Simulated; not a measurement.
# Cu3NbSe4, PBE: a self-consistent calculation at fixed positions

Program: an electronic-structure code (development build), plane waves with its own PAW datasets. The cell is a known structure type with other elements put in, then strained and with its atoms displaced. It was generated, and needn't be a real material.

## Input

Lengths are in Å, energies in eV and positions fractional. Keys for the starting density, mixing and convergence are left out.

```yaml
crystal:
  lattice:
    - [5.646554, -0.085985, 0.063642]
    - [-0.085985, 5.63666, -0.011491]
    - [0.063642, -0.011491, 5.500633]
  atoms:
    - { symbol: Cu, position: [0.986098, 0.50792, 0.504874] }
    - { symbol: Cu, position: [0.508134, 0.998308, 0.484668] }
    - { symbol: Cu, position: [0.513716, 0.502922, 0.001558] }
    - { symbol: Nb, position: [0.506655, 0.509698, 0.494953] }
    - { symbol: Se, position: [0.24579, 0.258474, 0.251102] }
    - { symbol: Se, position: [0.245285, 0.732373, 0.747199] }
    - { symbol: Se, position: [0.740132, 0.729138, 0.230524] }
    - { symbol: Se, position: [0.742502, 0.247113, 0.724152] }
kpoints:
  mp_grid: { grid: [3, 3, 4], shift: [0.5, 0.5, 0.5] }
magnetization:
  spin_polarized: false
scf:
  occupations: { method: fermi_dirac, width: 0.0947 }
  lower_state_search: "off"
hamiltonian:
  pseudopotentials: { kind: paw }
  xc: pbe
basis:
  ecutwfc: 420
```

## Result

- Free energy: -46307.4625 eV per cell, -5788.4328 eV per atom (its zero depends on the PAW datasets)
- Energy extrapolated to zero smearing: -46307.4624 eV per cell
- Valence electrons: 134
- k-points at the start of the run: 18
- Spin: not polarised

Electrons near each atom are the smooth valence density's integral over a sphere (radii in Å: Cu 1.40, Nb 1.40, Se 1.40). The spheres may overlap, only waves up to 11 Å⁻¹ are summed, and the values aren't ionic charges.

| Atom | Electrons |
|---|---|
| Cu 1 | 18.82 |
| Cu 2 | 18.68 |
| Cu 3 | 18.90 |
| Nb 4 | 11.82 |
| Se 5 | 15.17 |
| Se 6 | 15.22 |
| Se 7 | 15.43 |
| Se 8 | 15.28 |

Long-wave Fourier components of the smooth valence density, as the integral over the cell of the density times exp(-iG·r), in electrons:

| h k l | d, Å | Re | Im |
|---|---|---|---|
| 1 0 0 | 5.644 | -28.7 | 4.29 |
| 0 1 0 | 5.635 | -31.8 | 1.80 |
| 0 0 1 | 5.500 | -28.6 | -1.72 |
| 1 -1 0 | 4.050 | -7.24 | -1.35 |
| 1 0 1 | 3.984 | -7.25 | 1.31 |
| 0 1 -1 | 3.943 | -7.31 | 2.68 |
| 0 1 1 | 3.929 | -7.83 | 1.75 |
| 1 1 0 | 3.928 | -7.42 | -2.05 |
| 1 0 -1 | 3.895 | -7.54 | -4.10 |
| 1 -1 1 | 3.291 | 40.7 | -45.2 |
| 1 -1 -1 | 3.232 | 41.1 | 44.5 |
| 1 1 1 | 3.217 | 30.1 | 44.1 |
| 1 1 -1 | 3.176 | 38.2 | -46.3 |
| 2 0 0 | 2.822 | 6.61 | -5.39 |

This state isn't known to be the ground state.
